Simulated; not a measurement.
# Cl6K2Ti, PBE: a self-consistent calculation at fixed positions

Program: an electronic-structure code (development build), plane waves with its own PAW datasets. The cell is strained, with displaced atoms. It was generated, and needn't be a real material.

## Input

Lengths are in Å, energies in eV and positions fractional. Keys for the starting density, mixing and convergence are left out.

```yaml
crystal:
  lattice:
    - [0.018553, 4.956563, 4.956211]
    - [4.916143, 0.018537, 4.956226]
    - [4.952781, 4.993217, -0.018101]
  atoms:
    - { symbol: Cl, position: [0.809359, 0.203836, 0.23785] }
    - { symbol: Cl, position: [0.208594, 0.795459, 0.214739] }
    - { symbol: Cl, position: [0.204769, 0.764215, 0.772654] }
    - { symbol: Cl, position: [0.757979, 0.228794, 0.768311] }
    - { symbol: Cl, position: [0.254534, 0.233256, 0.723727] }
    - { symbol: Cl, position: [0.763203, 0.73665, 0.280874] }
    - { symbol: K, position: [0.240392, 0.26465, 0.264951] }
    - { symbol: K, position: [0.7397, 0.739812, 0.73563] }
    - { symbol: Ti, position: [0.990718, 0.022441, 0.989805] }
kpoints:
  mp_grid: { grid: [3, 3, 3], shift: [0.0, 0.0, 0.5] }
magnetization:
  spin_polarized: false
scf:
  occupations: { method: fermi_dirac }
  lower_state_search: "off"
hamiltonian:
  pseudopotentials: { kind: paw }
  xc: pbe
basis:
  ecutwfc: 420
```

## Result

- Free energy: -12067.5703 eV per cell, -1340.8411 eV per atom (its zero depends on the PAW datasets)
- Energy extrapolated to zero smearing: -12067.5703 eV per cell
- Valence electrons: 72
- k-points at the start of the run: 14
- Spin: not polarised

Electrons near each atom are the smooth valence density's integral over a sphere (radii in Å: Cl 1.28, K 1.40, Ti 1.40). The spheres may overlap, only waves up to 11 Å⁻¹ are summed, and the values aren't ionic charges.

| Atom | Electrons |
|---|---|
| Cl 1 | 6.32 |
| Cl 2 | 6.31 |
| Cl 3 | 6.24 |
| Cl 4 | 6.26 |
| Cl 5 | 6.23 |
| Cl 6 | 6.21 |
| K 7 | 7.79 |
| K 8 | 7.79 |
| Ti 9 | 11.36 |

Long-wave Fourier components of the smooth valence density, as its integral over the cell times exp(-iG·r), in electrons:

| h k l | d, Å | Re | Im |
|---|---|---|---|
| 0 0 1 | 5.753 | 9.78 | 0.73 |
| 1 1 1 | 5.725 | 16.0 | 0.21 |
| 1 0 0 | 5.697 | 15.8 | 0.54 |
| 0 1 0 | 5.697 | 13.5 | -1.17 |
| 1 0 1 | 4.965 | 6.97 | -2.90 |
| 1 1 0 | 4.965 | 6.51 | -0.98 |
| 0 1 1 | 4.925 | 7.21 | -0.60 |
| 0 1 -1 | 3.517 | 11.4 | -0.57 |
| 1 1 2 | 3.516 | 10.2 | -0.12 |
| 2 1 1 | 3.505 | 10.7 | 0.12 |
| 1 0 -1 | 3.503 | 11.6 | 1.54 |
| 1 2 1 | 3.490 | 10.7 | -2.90 |
| 1 -1 0 | 3.477 | 12.4 | 0.81 |
| 1 0 2 | 3.005 | 2.18 | 0.98 |

This state isn't known to be the ground state.
